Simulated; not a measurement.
# TaH2, PBE: a self-consistent calculation at fixed positions

Program: an electronic-structure code (development build), plane waves with its own PAW datasets. The cell is a known structure type with other elements put in, at an estimated volume. It was generated, and needn't be a real material.

## Input

Lengths are in Å, energies in eV and positions fractional. Keys for the starting density, mixing and convergence are left out.

```yaml
crystal:
  lattice:
    - [3.045097, 0.0, 0.0]
    - [-1.522549, 2.637134, 0.0]
    - [0.0, 0.0, 3.244123]
  atoms:
    - { symbol: Ta, position: [0.0, 0.0, 0.0] }
    - { symbol: H, position: [0.3333, 0.6667, 0.5] }
    - { symbol: H, position: [0.6666, 0.3333, 0.5] }
kpoints:
  mp_grid: { grid: [7, 7, 6], shift: [0.0, 0.0, 0.0] }
magnetization:
  spin_polarized: false
scf:
  occupations: { method: fermi_dirac }
  lower_state_search: "off"
hamiltonian:
  pseudopotentials: { kind: paw }
  xc: pbe
basis:
  ecutwfc: 420
```

## Result

- Free energy: -9962.3109 eV per cell, -3320.7703 eV per atom (its zero depends on the PAW datasets)
- Energy extrapolated to zero smearing: -9962.2852 eV per cell
- Valence electrons: 15
- k-points at the start of the run: 64
- Spin: not polarised

Electrons near each atom are the smooth valence density's integral over a sphere (radii in Å: Ta 1.40, H 0.66). The spheres may overlap, only waves up to 11 Å⁻¹ are summed, and the values aren't ionic charges.

| Atom | Electrons |
|---|---|
| Ta 1 | 11.09 |
| H 2 | 0.58 |
| H 3 | 0.58 |

Long-wave Fourier components of the smooth valence density, as its integral over the cell times exp(-iG·r), in electrons:

| h k l | d, Å | Re | Im |
|---|---|---|---|
| 0 0 1 | 3.244 | 5.88 | 0.00 |
| 0 1 0 | 2.637 | 4.89 | 0.00 |
| 1 -1 0 | 2.637 | 4.89 | 0.00 |
| 1 0 0 | 2.637 | 4.89 | 0.00 |
| 0 1 1 | 2.046 | 3.97 | 0.00 |
| 0 1 -1 | 2.046 | 3.97 | 0.00 |
| 1 -1 1 | 2.046 | 3.97 | 0.00 |
| 1 -1 -1 | 2.046 | 3.97 | 0.00 |
| 1 0 1 | 2.046 | 3.97 | 0.00 |
| 1 0 -1 | 2.046 | 3.97 | 0.00 |
| 0 0 2 | 1.622 | 2.73 | 0.00 |
| 1 -2 0 | 1.522 | 2.18 | 0.00 |
| 1 1 0 | 1.522 | 2.18 | 0.00 |
| 2 -1 0 | 1.522 | 2.18 | 0.00 |

This state isn't known to be the ground state.
